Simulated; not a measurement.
# Tl2, a composed functional: a self-consistent calculation at fixed positions

Program: an electronic-structure code (development build), plane waves with its own PAW datasets. The system is an isolated atom, molecule or cluster in a periodic box.

## Input

Lengths are in Å, energies in eV and positions fractional. Keys for the starting density, mixing and convergence are left out.

```yaml
crystal:
  lattice:
    - [11.234571, 0.0, 0.0]
    - [0.0, 10.570261, 0.0]
    - [0.0, 0.0, 14.041864]
  atoms:
    - { symbol: Tl, position: [0.105169, 0.663587, 0.159534] }
    - { symbol: Tl, position: [0.242528, 0.70766, 0.012076] }
kpoints:
  mp_grid: { grid: [1, 1, 1], shift: [0.0, 0.0, 0.0] }
magnetization:
  spin_polarized: false
scf:
  occupations: { method: fermi_dirac }
  lower_state_search: "off"
hamiltonian:
  pseudopotentials: { kind: paw }
  xc:
    exchange: { pbe: { weight: 1.0, kappa: 0.678, mu: 0.2163 } }
    correlation: lyp
basis:
  ecutwfc: 420
```

## Result

- Free energy: -22834.6086 eV per cell, -11417.3043 eV per atom (its zero depends on the PAW datasets)
- Energy extrapolated to zero smearing: -22834.4292 eV per cell
- Valence electrons: 26
- k-points at the start of the run: 1
- Spin: not polarised

Electrons near each atom are the smooth valence density's integral over a sphere (radii in Å: Tl 1.40). The spheres may overlap, only waves up to 11 Å⁻¹ are summed, and the values aren't ionic charges.

| Atom | Electrons |
|---|---|
| Tl 1 | 11.24 |
| Tl 2 | 11.24 |

Long-wave Fourier components of the smooth valence density, as its integral over the cell times exp(-iG·r), in electrons:

| h k l | d, Å | Re | Im |
|---|---|---|---|
| 0 0 1 | 14.042 | 19.3 | -11.5 |
| 1 0 0 | 11.235 | 10.3 | -19.8 |
| 0 1 0 | 10.570 | -9.50 | 22.2 |
| 1 0 1 | 8.772 | -1.44 | -23.6 |
| 1 0 -1 | 8.772 | 12.7 | -7.85 |
| 0 1 1 | 8.445 | 3.00 | 22.1 |
| 0 1 -1 | 8.445 | -15.7 | 11.4 |
| 1 1 0 | 7.698 | 12.4 | 15.1 |
| 1 -1 0 | 7.698 | -22.0 | -1.63 |
| 0 0 2 | 7.021 | 6.45 | -12.0 |
| 1 1 1 | 6.750 | 20.9 | 7.49 |
| 1 1 -1 | 6.750 | 1.71 | 11.4 |
| 1 -1 1 | 6.750 | -19.7 | 9.88 |
| 1 -1 -1 | 6.750 | -13.3 | -9.38 |

This state isn't known to be the ground state.
